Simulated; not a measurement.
# K2H8Re2, PBEsol: a self-consistent calculation at fixed positions

Program: an electronic-structure code (development build), plane waves with its own PAW datasets. The cell is a slab in vacuum. It was generated, and needn't be a real material.

## Input

Lengths are in Å, energies in eV and positions fractional. Keys for the starting density, mixing and convergence are left out.

```yaml
crystal:
  lattice:
    - [5.332934, 0.0, 0.0]
    - [2.621072, 6.722391, 0.0]
    - [0.0, 0.0, 21.4382445]
  atoms:
    - { symbol: K, position: [0.079788, 0.76273, 0.40941935] }
    - { symbol: K, position: [0.809843, 0.375448, 0.47704882] }
    - { symbol: H, position: [0.69652, 0.084476, 0.52995975] }
    - { symbol: H, position: [0.191746, 0.41538, 0.39648769] }
    - { symbol: H, position: [0.226955, 0.049378, 0.48246814] }
    - { symbol: H, position: [0.326562, 0.571495, 0.50914215] }
    - { symbol: H, position: [0.066999, 0.338009, 0.57374901] }
    - { symbol: H, position: [0.782798, 0.712968, 0.48219175] }
    - { symbol: H, position: [0.742937, 0.08589, 0.40325682] }
    - { symbol: H, position: [0.478992, 0.861642, 0.60351231] }
    - { symbol: Re, position: [0.553867, 0.963216, 0.52695803] }
    - { symbol: Re, position: [0.233312, 0.502203, 0.57819696] }
kpoints:
  mp_grid: { grid: [4, 3, 1], shift: [0.5, 0.5, 0.0] }
magnetization:
  spin_polarized: false
scf:
  occupations: { method: fermi_dirac }
  lower_state_search: "off"
hamiltonian:
  pseudopotentials: { kind: paw }
  xc: pbesol
efield:
  axis: 3
  dipole_correction: true
basis:
  ecutwfc: 420
```

## Result

- Free energy: -24615.5426 eV per cell, -2051.2952 eV per atom (its zero depends on the PAW datasets)
- Energy extrapolated to zero smearing: -24615.2945 eV per cell
- Valence electrons: 56
- k-points at the start of the run: 6
- Spin: not polarised

Electrons near each atom are the smooth valence density's integral over a sphere (radii in Å: K 1.40, H 0.66, Re 1.40). The spheres may overlap, only waves up to 11 Å⁻¹ are summed, and the values aren't ionic charges.

| Atom | Electrons |
|---|---|
| K 1 | 7.87 |
| K 2 | 7.86 |
| H 3 | 0.99 |
| H 4 | 0.53 |
| H 5 | 0.60 |
| H 6 | 0.68 |
| H 7 | 0.66 |
| H 8 | 0.59 |
| H 9 | 0.52 |
| H 10 | 0.58 |
| Re 11 | 13.57 |
| Re 12 | 13.31 |

Long-wave Fourier components of the smooth valence density, as its integral over the cell times exp(-iG·r), in electrons:

| h k l | d, Å | Re | Im |
|---|---|---|---|
| 0 0 1 | 21.438 | -51.1 | 3.32 |
| 0 0 2 | 10.719 | 38.2 | -6.29 |
| 0 0 3 | 7.146 | -21.8 | 8.53 |
| 0 1 0 | 6.722 | -4.36 | 4.63 |
| 0 1 1 | 6.414 | 5.13 | -6.83 |
| 0 1 -1 | 6.414 | 1.07 | -0.35 |
| 0 1 2 | 5.695 | -2.97 | 5.93 |
| 0 1 -2 | 5.695 | 3.38 | -4.16 |
| 0 0 4 | 5.360 | 6.90 | -9.70 |
| 1 0 0 | 4.969 | -1.39 | -4.98 |
| 1 1 0 | 4.946 | -8.06 | 13.1 |
| 0 1 3 | 4.896 | -1.49 | -2.13 |
| 0 1 -3 | 4.896 | -7.25 | 6.93 |
| 1 0 1 | 4.840 | 6.23 | -2.21 |

This state isn't known to be the ground state.
